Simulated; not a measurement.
# Ge6Yb3Rh6, r2SCAN: a self-consistent calculation at fixed positions

Program: an electronic-structure code (development build), plane waves with its own PAW datasets. The cell is a slab in vacuum. It was generated, and needn't be a real material.

## Input

Lengths are in Å, energies in eV and positions fractional. Keys for the starting density, mixing and convergence are left out.

```yaml
crystal:
  lattice:
    - [5.906274, 0.0, 0.0]
    - [-1.452876, -3.878344, 0.0]
    - [0.0, 0.0, 27.60237789]
  atoms:
    - { symbol: Ge, position: [0.780094, 0.39571, 0.30794448] }
    - { symbol: Ge, position: [0.062503, 0.522297, 0.44704846] }
    - { symbol: Ge, position: [0.344523, 0.681024, 0.58827809] }
    - { symbol: Ge, position: [0.489091, 0.751461, 0.41242205] }
    - { symbol: Ge, position: [0.778541, 0.898602, 0.55297342] }
    - { symbol: Ge, position: [0.059498, 0.026998, 0.69205552] }
    - { symbol: Yb, position: [0.136022, 0.062661, 0.35959042] }
    - { symbol: Yb, position: [0.420431, 0.217992, 0.49813648] }
    - { symbol: Yb, position: [0.700202, 0.355321, 0.63777818] }
    - { symbol: Rh, position: [0.57554, 0.791769, 0.32600411] }
    - { symbol: Rh, position: [0.846152, 0.92469, 0.46537821] }
    - { symbol: Rh, position: [0.127081, 0.056014, 0.60481711] }
    - { symbol: Rh, position: [0.719614, 0.371165, 0.39540168] }
    - { symbol: Rh, position: [0.993501, 0.489983, 0.53495166] }
    - { symbol: Rh, position: [0.268054, 0.625691, 0.67276392] }
kpoints:
  mp_grid: { grid: [3, 5, 1], shift: [0.0, 0.0, 0.0] }
magnetization:
  spin_polarized: false
scf:
  occupations: { method: methfessel_paxton, width: 0.1036 }
  lower_state_search: standard
hamiltonian:
  pseudopotentials: { kind: paw }
  xc: r2scan
efield:
  axis: 3
  dipole_correction: true
basis:
  ecutwfc: 500
```

## Result

- Free energy: -105734.9557 eV per cell, -7048.9970 eV per atom (its zero depends on the PAW datasets)
- Energy extrapolated to zero smearing: -105734.9555 eV per cell
- Valence electrons: 258
- k-points at the start of the run: 8
- Spin: not polarised

Electrons near each atom are the smooth valence density's integral over a sphere (radii in Å: Ge 1.40, Yb 1.40, Rh 1.40). The spheres may overlap, only waves up to 11 Å⁻¹ are summed, and the values aren't ionic charges.

| Atom | Electrons |
|---|---|
| Ge 1 | 13.09 |
| Ge 2 | 13.47 |
| Ge 3 | 13.49 |
| Ge 4 | 13.41 |
| Ge 5 | 13.46 |
| Ge 6 | 13.06 |
| Yb 7 | 22.00 |
| Yb 8 | 22.04 |
| Yb 9 | 22.01 |
| Rh 10 | 16.31 |
| Rh 11 | 16.51 |
| Rh 12 | 16.53 |
| Rh 13 | 16.51 |
| Rh 14 | 16.51 |
| Rh 15 | 16.33 |

Long-wave Fourier components of the smooth valence density, as its integral over the cell times exp(-iG·r), in electrons:

| h k l | d, Å | Re | Im |
|---|---|---|---|
| 0 0 1 | 27.602 | -190 | -0.49 |
| 0 0 2 | 13.801 | 48.1 | 0.13 |
| 0 0 3 | 9.201 | 47.2 | 0.59 |
| 0 0 4 | 6.901 | -43.4 | -0.37 |
| 1 0 0 | 5.531 | 12.9 | 6.80 |
| 0 0 5 | 5.521 | -9.53 | -1.31 |
| 1 0 1 | 5.423 | 14.9 | 7.64 |
| 1 0 -1 | 5.423 | -33.3 | -17.5 |
| 1 0 2 | 5.134 | -16.9 | -8.39 |
| 1 0 -2 | 5.134 | 22.7 | 12.1 |
| 1 0 3 | 4.740 | -4.73 | -2.86 |
| 1 0 -3 | 4.740 | 1.87 | 0.08 |
| 0 0 6 | 4.600 | 35.4 | 3.37 |
| 1 0 4 | 4.316 | 15.7 | 7.24 |

This state isn't known to be the ground state.
